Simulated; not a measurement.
# YOs2B2, r2SCAN: a self-consistent calculation at fixed positions

Program: an electronic-structure code (development build), plane waves with its own PAW datasets. The cell is a known structure type with other elements put in, then strained and with its atoms displaced. It was generated, and needn't be a real material.

## Input

Lengths are in Å, energies in eV and positions fractional. Keys for the starting density, mixing and convergence are left out.

```yaml
crystal:
  lattice:
    - [0.005145, 3.871197, -0.004462]
    - [3.832791, 0.005145, -0.030613]
    - [1.954837, 1.9434, -4.49577]
  atoms:
    - { symbol: "Y", position: [0.993643, 0.015258, 0.97986] }
    - { symbol: Os, position: [0.745668, 0.260378, 0.490328] }
    - { symbol: Os, position: [0.246368, 0.761133, 0.470281] }
    - { symbol: B, position: [0.406879, 0.351553, 0.225321] }
    - { symbol: B, position: [0.601644, 0.619484, 0.779588] }
kpoints:
  mp_grid: { grid: [5, 5, 4], shift: [0.5, 0.0, 0.5] }
magnetization:
  spin_polarized: false
scf:
  occupations: { method: fermi_dirac, width: 0.0141 }
  lower_state_search: "off"
hamiltonian:
  pseudopotentials: { kind: paw }
  xc: r2scan
basis:
  ecutwfc: 500
```

## Result

- Free energy: -26969.4488 eV per cell, -5393.8898 eV per atom (its zero depends on the PAW datasets)
- Energy extrapolated to zero smearing: -26969.4477 eV per cell
- Valence electrons: 49
- k-points at the start of the run: 50
- Spin: not polarised

Electrons near each atom are the smooth valence density's integral over a sphere (radii in Å: Y 1.40, Os 1.40, B 1.15). The spheres may overlap, only waves up to 11 Å⁻¹ are summed, and the values aren't ionic charges.

| Atom | Electrons |
|---|---|
| Y 1 | 9.08 |
| Os 2 | 15.21 |
| Os 3 | 15.24 |
| B 4 | 3.08 |
| B 5 | 2.83 |

Long-wave Fourier components of the smooth valence density, as its integral over the cell times exp(-iG·r), in electrons:

| h k l | d, Å | Re | Im |
|---|---|---|---|
| 0 0 1 | 4.478 | -16.1 | -2.09 |
| 1 0 1 | 3.556 | 2.50 | 0.97 |
| 1 0 0 | 3.550 | 3.38 | 0.33 |
| 0 1 1 | 3.544 | 4.65 | 0.04 |
| 0 1 0 | 3.503 | 4.02 | -0.82 |
| 1 1 1 | 2.727 | -9.27 | -0.88 |
| 1 -1 0 | 2.720 | -9.39 | -1.20 |
| 0 1 2 | 2.373 | 2.74 | 0.36 |
| 1 0 2 | 2.367 | 6.21 | 1.51 |
| 1 0 -1 | 2.361 | 5.33 | -0.44 |
| 1 1 2 | 2.343 | 17.0 | 3.40 |
| 0 1 -1 | 2.337 | 3.78 | -0.56 |
| 1 -1 -1 | 2.335 | 17.6 | -0.40 |
| 1 1 0 | 2.316 | 16.9 | -0.72 |

This state isn't known to be the ground state.
